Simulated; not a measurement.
# S2, PBE: a self-consistent calculation at fixed positions

Program: an electronic-structure code (development build), plane waves with its own PAW datasets. The system is an isolated atom, molecule or cluster in a periodic box.

## Input

Lengths are in Å, energies in eV and positions fractional. Keys for the starting density, mixing and convergence are left out.

```yaml
crystal:
  lattice:
    - [11.517272, 0.0, 0.0]
    - [0.0, 12.581309, 0.0]
    - [0.0, 0.0, 8.548112]
  atoms:
    - { symbol: S, position: [0.923895, 0.581596, 0.737545] }
    - { symbol: S, position: [0.899336, 0.416765, 0.736595] }
kpoints:
  mp_grid: { grid: [1, 1, 1], shift: [0.0, 0.0, 0.0] }
magnetization:
  spin_polarized: false
scf:
  occupations: { method: cold, width: 0.0499 }
  lower_state_search: "off"
hamiltonian:
  pseudopotentials: { kind: paw }
  xc: pbe
basis:
  ecutwfc: 420
```

## Result

- Free energy: -1802.0338 eV per cell, -901.0169 eV per atom (its zero depends on the PAW datasets)
- Energy extrapolated to zero smearing: -1802.0229 eV per cell
- Valence electrons: 12
- k-points at the start of the run: 1
- Spin: not polarised

Electrons near each atom are the smooth valence density's integral over a sphere (radii in Å: S 1.32). The spheres may overlap, only waves up to 11 Å⁻¹ are summed, and the values aren't ionic charges.

| Atom | Electrons |
|---|---|
| S 1 | 5.06 |
| S 2 | 5.06 |

Long-wave Fourier components of the smooth valence density, as its integral over the cell times exp(-iG·r), in electrons:

| h k l | d, Å | Re | Im |
|---|---|---|---|
| 0 1 0 | 12.581 | -9.95 | -0.05 |
| 1 0 0 | 11.517 | 9.55 | 5.92 |
| 0 0 1 | 8.548 | -0.87 | 10.7 |
| 1 1 0 | 8.495 | -7.56 | -4.74 |
| 1 -1 0 | 8.495 | -8.28 | -5.08 |
| 0 1 1 | 7.071 | 0.77 | -8.84 |
| 0 1 -1 | 7.071 | 0.68 | 8.88 |
| 1 0 1 | 6.864 | -5.97 | 8.07 |
| 1 0 -1 | 6.864 | 4.58 | -8.93 |
| 0 2 0 | 6.291 | 5.10 | 0.05 |
| 1 1 1 | 6.026 | 4.77 | -6.38 |
| 1 1 -1 | 6.026 | -3.69 | 7.09 |
| 1 -1 1 | 6.026 | 5.13 | -7.02 |
| 1 -1 -1 | 6.026 | -3.92 | 7.74 |

This state isn't known to be the ground state.
